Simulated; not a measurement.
# Si8Ti8, PBE: a self-consistent calculation at fixed positions

Program: an electronic-structure code (development build), plane waves with its own PAW datasets. The cell is a known structure type with other elements put in, at an estimated volume. It was generated, and needn't be a real material.

## Input

Lengths are in Å, energies in eV and positions fractional. Keys for the starting density, mixing and convergence are left out.

```yaml
crystal:
  lattice:
    - [5.59315618, 3.37632503, 0.0]
    - [5.59315618, -3.37632503, 0.0]
    - [0.0, 0.0, 6.12695227]
  atoms:
    - { symbol: Si, position: [0.2135, 0.9635, 0.5722] }
    - { symbol: Si, position: [0.7135, 0.4635, 0.5722] }
    - { symbol: Si, position: [0.0365, 0.2865, 0.0722] }
    - { symbol: Si, position: [0.5365, 0.7865, 0.0722] }
    - { symbol: Si, position: [0.4635, 0.2135, 0.9278] }
    - { symbol: Si, position: [0.9635, 0.7135, 0.9278] }
    - { symbol: Si, position: [0.2865, 0.5365, 0.4278] }
    - { symbol: Si, position: [0.7865, 0.0365, 0.4278] }
    - { symbol: Ti, position: [0.12715, 0.87715, 0.1906] }
    - { symbol: Ti, position: [0.62715, 0.37715, 0.1906] }
    - { symbol: Ti, position: [0.12285, 0.37285, 0.6906] }
    - { symbol: Ti, position: [0.62285, 0.87285, 0.6906] }
    - { symbol: Ti, position: [0.37715, 0.12715, 0.3094] }
    - { symbol: Ti, position: [0.87715, 0.62715, 0.3094] }
    - { symbol: Ti, position: [0.37285, 0.62285, 0.8094] }
    - { symbol: Ti, position: [0.87285, 0.12285, 0.8094] }
kpoints:
  mp_grid: { grid: [3, 3, 3], shift: [0.5, 0.5, 0.0] }
magnetization:
  spin_polarized: true
  magnetic_field: 22.65
scf:
  occupations: { method: fermi_dirac }
hamiltonian:
  pseudopotentials: { kind: paw }
  xc: pbe
basis:
  ecutwfc: 420
```

## Result

- Free energy: -25084.3637 eV per cell, -1567.7727 eV per atom (its zero depends on the PAW datasets)
- Energy extrapolated to zero smearing: -25084.1109 eV per cell
- Valence electrons: 128
- k-points at the start of the run: 8
- Spin: collinear, with every site's spin moment under 0.01 μB

Electrons near each atom are the smooth valence density's integral over a sphere (radii in Å: Si 1.40, Ti 1.40). The spheres may overlap, only waves up to 11 Å⁻¹ are summed, and the values aren't ionic charges.

| Atom | Electrons |
|---|---|
| Si 1 | 3.80 |
| Si 2 | 3.80 |
| Si 3 | 3.80 |
| Si 4 | 3.80 |
| Si 5 | 3.80 |
| Si 6 | 3.80 |
| Si 7 | 3.80 |
| Si 8 | 3.80 |
| Ti 9 | 11.38 |
| Ti 10 | 11.38 |
| Ti 11 | 11.38 |
| Ti 12 | 11.38 |
| Ti 13 | 11.38 |
| Ti 14 | 11.38 |
| Ti 15 | 11.38 |
| Ti 16 | 11.38 |

Long-wave Fourier components of the smooth valence density, as its integral over the cell times exp(-iG·r), in electrons:

| h k l | d, Å | Re | Im |
|---|---|---|---|
| 1 1 1 | 4.131 | 19.7 | 0.00 |
| 1 1 -1 | 4.131 | 19.7 | 0.00 |
| 0 0 2 | 3.063 | -38.3 | 0.00 |
| 1 -1 1 | 2.957 | -50.3 | 0.00 |
| 1 -1 -1 | 2.957 | 50.3 | 0.00 |
| 2 2 0 | 2.797 | 50.1 | 0.00 |
| 1 1 2 | 2.687 | -5.40 | 0.00 |
| 1 1 -2 | 2.687 | 5.40 | 0.00 |
| 0 2 1 | 2.614 | -4.02 | 0.00 |
| 0 2 -1 | 2.614 | -4.02 | 0.00 |
| 2 0 1 | 2.614 | 4.02 | 0.00 |
| 2 0 -1 | 2.614 | 4.02 | 0.00 |
| 2 2 1 | 2.544 | -0.64 | 0.00 |
| 2 2 -1 | 2.544 | 0.64 | 0.00 |

This state isn't known to be the ground state.
